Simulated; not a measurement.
# FP, CAM-B3LYP: a self-consistent calculation at fixed positions

Program: an electronic-structure code (development build), plane waves with its own PAW datasets. The system is an isolated atom, molecule or cluster in a periodic box.

## Input

Lengths are in Å, energies in eV and positions fractional. Keys for the starting density, mixing and convergence are left out.

```yaml
crystal:
  lattice:
    - [10.77438, 0.0, 0.0]
    - [0.0, 11.273331, 0.0]
    - [0.0, 0.0, 10.491355]
  atoms:
    - { symbol: F, position: [0.548169598, 0.563913437, 0.482421441], spin: 1.0 }
    - { symbol: P, position: [0.451830402, 0.436086563, 0.517578559], spin: 1.0 }
kpoints:
  mp_grid: { grid: [1, 1, 1], shift: [0, 0, 0] }
magnetization:
  spin_polarized: true
scf:
  occupations: { method: fermi_dirac, width: 0.0277 }
hamiltonian:
  pseudopotentials: { kind: paw }
  xc: cam_b3lyp
basis:
  ecutwfc: 420
```

## Result

- Free energy: -1567.7074 eV per cell, -783.8537 eV per atom (its zero depends on the PAW datasets)
- Valence electrons: 12
- k-points at the start of the run: 1
- Spin: collinear
- Total spin moment of the cell: about 2.0 μB

Electrons near each atom are the smooth valence density's integral over a sphere (radii in Å: F 0.96, P 1.39). The spheres may overlap, only waves up to 11 Å⁻¹ are summed, and the values aren't ionic charges. The spin moments are the program's own, from other spheres that don't overlap.

| Atom | Electrons | Spin moment, μB |
|---|---|---|
| F 1 | 6.66 | 0.10 |
| P 2 | 4.10 | 0.46 |

Long-wave Fourier components of the smooth valence density, as its integral over the cell times exp(-iG·r), in electrons:

| h k l | d, Å | Re | Im |
|---|---|---|---|
| 0 1 0 | 11.273 | -10.6 | 1.05 |
| 1 0 0 | 10.774 | -10.9 | 0.81 |
| 0 0 1 | 10.491 | -11.3 | -0.30 |
| 1 1 0 | 7.789 | 8.34 | -1.84 |
| 1 -1 0 | 7.789 | 10.9 | 0.29 |
| 0 1 1 | 7.680 | 10.5 | -0.84 |
| 0 1 -1 | 7.680 | 9.52 | -1.42 |
| 1 0 1 | 7.517 | 10.7 | -0.56 |
| 1 0 -1 | 7.517 | 9.96 | -1.17 |
| 1 1 1 | 6.254 | -8.65 | 1.71 |
| 1 1 -1 | 6.254 | -7.14 | 2.19 |
| 1 -1 1 | 6.254 | -10.2 | -0.64 |
| 1 -1 -1 | 6.254 | -10.4 | 0.04 |
| 0 2 0 | 5.637 | 7.02 | -2.25 |

This state isn't known to be the ground state.
